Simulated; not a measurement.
# Pt3S4Tl2, B3LYP: a self-consistent calculation at fixed positions

Program: an electronic-structure code (development build), plane waves with its own PAW datasets. The cell is a known structure type with other elements put in, then strained and with its atoms displaced. It was generated, and needn't be a real material.

## Input

Lengths are in Å, energies in eV and positions fractional. Keys for the starting density, mixing and convergence are left out.

```yaml
crystal:
  lattice:
    - [-5.206065, 0.045499, 3.032687]
    - [5.19614, -0.02858, 3.015818]
    - [-0.051347, 6.551334, 3.042258]
  atoms:
    - { symbol: Pt, position: [0.968736, 0.980902, 0.001399] }
    - { symbol: S, position: [0.695399, 0.045883, 0.249167] }
    - { symbol: S, position: [0.294321, 0.979654, 0.764701] }
    - { symbol: S, position: [0.964897, 0.336815, 0.773145] }
    - { symbol: S, position: [0.081011, 0.734382, 0.263582] }
    - { symbol: Pt, position: [0.995528, 0.476317, 0.98222] }
    - { symbol: Pt, position: [0.467419, 0.990356, 0.977924] }
    - { symbol: Tl, position: [0.648463, 0.670241, 0.685252] }
    - { symbol: Tl, position: [0.348562, 0.348289, 0.311881] }
kpoints:
  mp_grid: { grid: [2, 2, 2], shift: [0, 0, 0] }
magnetization:
  spin_polarized: false
scf:
  occupations: { method: fermi_dirac }
hamiltonian:
  pseudopotentials: { kind: paw }
  xc: b3lyp
basis:
  ecutwfc: 420
```

## Result

The hybrid ran on the mesh above. Its free energy and density were then corrected to a 4×4×3 mesh, by adding the change that a BLYP run showed between the two meshes.

- Free energy: -64155.9190 eV per cell, -7128.4354 eV per atom (its zero depends on the PAW datasets)
- Valence electrons: 104
- k-points at the start of the run: 8
- Spin: not polarised

Electrons near each atom are the smooth valence density's integral over a sphere (radii in Å: Pt 1.40, S 1.32, Tl 1.40). The spheres may overlap, only waves up to 11 Å⁻¹ are summed, and the values aren't ionic charges.

| Atom | Electrons |
|---|---|
| Pt 1 | 17.14 |
| S 2 | 5.44 |
| S 3 | 5.88 |
| S 4 | 6.35 |
| S 5 | 5.41 |
| Pt 6 | 17.63 |
| Pt 7 | 17.47 |
| Tl 8 | 11.14 |
| Tl 9 | 11.13 |

Long-wave Fourier components of the smooth valence density, as its integral over the cell times exp(-iG·r), in electrons:

| h k l | d, Å | Re | Im |
|---|---|---|---|
| 0 0 1 | 6.542 | 40.0 | 3.62 |
| 1 -1 0 | 5.201 | -4.80 | 1.18 |
| 1 0 1 | 4.881 | 10.3 | 0.28 |
| 0 1 0 | 4.854 | 10.1 | 1.07 |
| 0 1 1 | 4.846 | 9.84 | -1.25 |
| 1 0 0 | 4.841 | 8.51 | -1.05 |
| 1 -1 1 | 4.099 | -20.5 | -2.63 |
| 1 -1 -1 | 4.043 | -19.7 | 3.89 |
| 1 0 2 | 3.371 | 24.9 | 2.05 |
| 0 1 -1 | 3.351 | 22.6 | -0.24 |
| 0 1 2 | 3.344 | 22.9 | 0.24 |
| 1 0 -1 | 3.332 | 22.8 | 0.21 |
| 0 0 2 | 3.271 | 12.1 | 7.53 |
| 1 1 1 | 3.024 | 13.6 | -7.71 |

This state isn't known to be the ground state.
